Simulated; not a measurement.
# TlGa, PBE: a self-consistent calculation at fixed positions

Program: an electronic-structure code (development build), plane waves with its own PAW datasets. The cell is a known structure type with other elements put in, then strained and with its atoms displaced. It was generated, and needn't be a real material.

## Input

Lengths are in Å, energies in eV and positions fractional. Keys for the starting density, mixing and convergence are left out.

```yaml
crystal:
  lattice:
    - [3.654124, -0.002878, -0.008769]
    - [-0.002878, 3.662262, -0.010111]
    - [-0.008769, -0.010111, 3.662629]
  atoms:
    - { symbol: Tl, position: [0.999993, 0.917973, 0.899683] }
    - { symbol: Ga, position: [0.466186, 0.503441, 0.462539] }
kpoints:
  mp_grid: { grid: [5, 5, 5], shift: [0.5, 0.5, 0.5] }
magnetization:
  spin_polarized: false
scf:
  occupations: { method: fermi_dirac }
  lower_state_search: "off"
hamiltonian:
  pseudopotentials: { kind: paw }
  xc: pbe
basis:
  ecutwfc: 420
```

## Result

- Free energy: -15226.8336 eV per cell, -7613.4168 eV per atom (its zero depends on the PAW datasets)
- Energy extrapolated to zero smearing: -15226.8180 eV per cell
- Valence electrons: 26
- k-points at the start of the run: 63
- Spin: not polarised

Electrons near each atom are the smooth valence density's integral over a sphere (radii in Å: Tl 1.40, Ga 1.40). The spheres may overlap, only waves up to 11 Å⁻¹ are summed, and the values aren't ionic charges.

| Atom | Electrons |
|---|---|
| Tl 1 | 11.30 |
| Ga 2 | 11.76 |

Long-wave Fourier components of the smooth valence density, as its integral over the cell times exp(-iG·r), in electrons:

| h k l | d, Å | Re | Im |
|---|---|---|---|
| 0 0 1 | 3.663 | -2.98 | 2.57 |
| 0 1 0 | 3.662 | -2.74 | 4.31 |
| 1 0 0 | 3.654 | -1.44 | -2.09 |
| 0 1 -1 | 2.597 | 13.8 | -2.78 |
| 1 0 -1 | 2.593 | 12.9 | -3.59 |
| 1 -1 0 | 2.589 | 13.1 | -0.92 |
| 1 1 0 | 2.585 | 13.1 | 4.40 |
| 0 1 1 | 2.583 | 10.5 | 6.98 |
| 1 0 1 | 2.581 | 12.1 | 6.96 |
| 1 1 -1 | 2.119 | -3.04 | -0.16 |
| 1 -1 1 | 2.115 | -2.27 | -2.79 |
| 1 -1 -1 | 2.114 | -5.49 | -3.82 |
| 1 1 1 | 2.104 | -4.84 | 0.82 |
| 0 0 2 | 1.831 | 6.73 | 5.95 |

This state isn't known to be the ground state.
